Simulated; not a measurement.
# Re, r2SCANh: a self-consistent calculation at fixed positions

Program: an electronic-structure code (development build), plane waves with its own PAW datasets. The system is an isolated atom, molecule or cluster in a periodic box.

## Input

Lengths are in Å, energies in eV and positions fractional. Keys for the starting density, mixing and convergence are left out.

```yaml
crystal:
  lattice:
    - [9.919112, 0.0, 0.0]
    - [0.0, 9.919112, 0.0]
    - [0.0, 0.0, 9.919112]
  atoms:
    - { symbol: Re, position: [0.5, 0.5, 0.5], spin: 5.0 }
kpoints:
  mp_grid: { grid: [1, 1, 1], shift: [0, 0, 0] }
magnetization:
  spin_polarized: true
scf:
  occupations: { method: gaussian, width: 0.0221 }
hamiltonian:
  pseudopotentials: { kind: paw }
  xc: r2scanh
basis:
  ecutwfc: 500
```

## Result

- Free energy: -10872.0015 eV per cell, -10872.0015 eV per atom (its zero depends on the PAW datasets)
- Valence electrons: 15
- k-points at the start of the run: 1
- Spin: collinear
- Total spin moment of the cell: about 5.0 μB

Electrons near each atom are the smooth valence density's integral over a sphere (radii in Å: Re 1.40). The spheres may overlap, only waves up to 11 Å⁻¹ are summed, and the values aren't ionic charges. The spin moments are the program's own, from other spheres that don't overlap.

| Atom | Electrons | Spin moment, μB |
|---|---|---|
| Re 1 | 12.93 | 5.00 |

Long-wave Fourier components of the smooth valence density, as its integral over the cell times exp(-iG·r), in electrons:

| h k l | d, Å | Re | Im |
|---|---|---|---|
| 0 0 1 | 9.919 | -14.0 | 0.00 |
| 0 1 0 | 9.919 | -14.0 | 0.00 |
| 1 0 0 | 9.919 | -14.0 | 0.00 |
| 0 1 1 | 7.014 | 13.1 | 0.00 |
| 0 1 -1 | 7.014 | 13.1 | 0.00 |
| 1 0 1 | 7.014 | 13.1 | 0.00 |
| 1 0 -1 | 7.014 | 13.1 | 0.00 |
| 1 1 0 | 7.014 | 13.1 | 0.00 |
| 1 -1 0 | 7.014 | 13.1 | 0.00 |
| 1 1 1 | 5.727 | -12.4 | 0.00 |
| 1 1 -1 | 5.727 | -12.4 | 0.00 |
| 1 -1 1 | 5.727 | -12.4 | 0.00 |
| 1 -1 -1 | 5.727 | -12.4 | 0.00 |
| 0 0 2 | 4.960 | 11.7 | 0.00 |

This state isn't known to be the ground state.
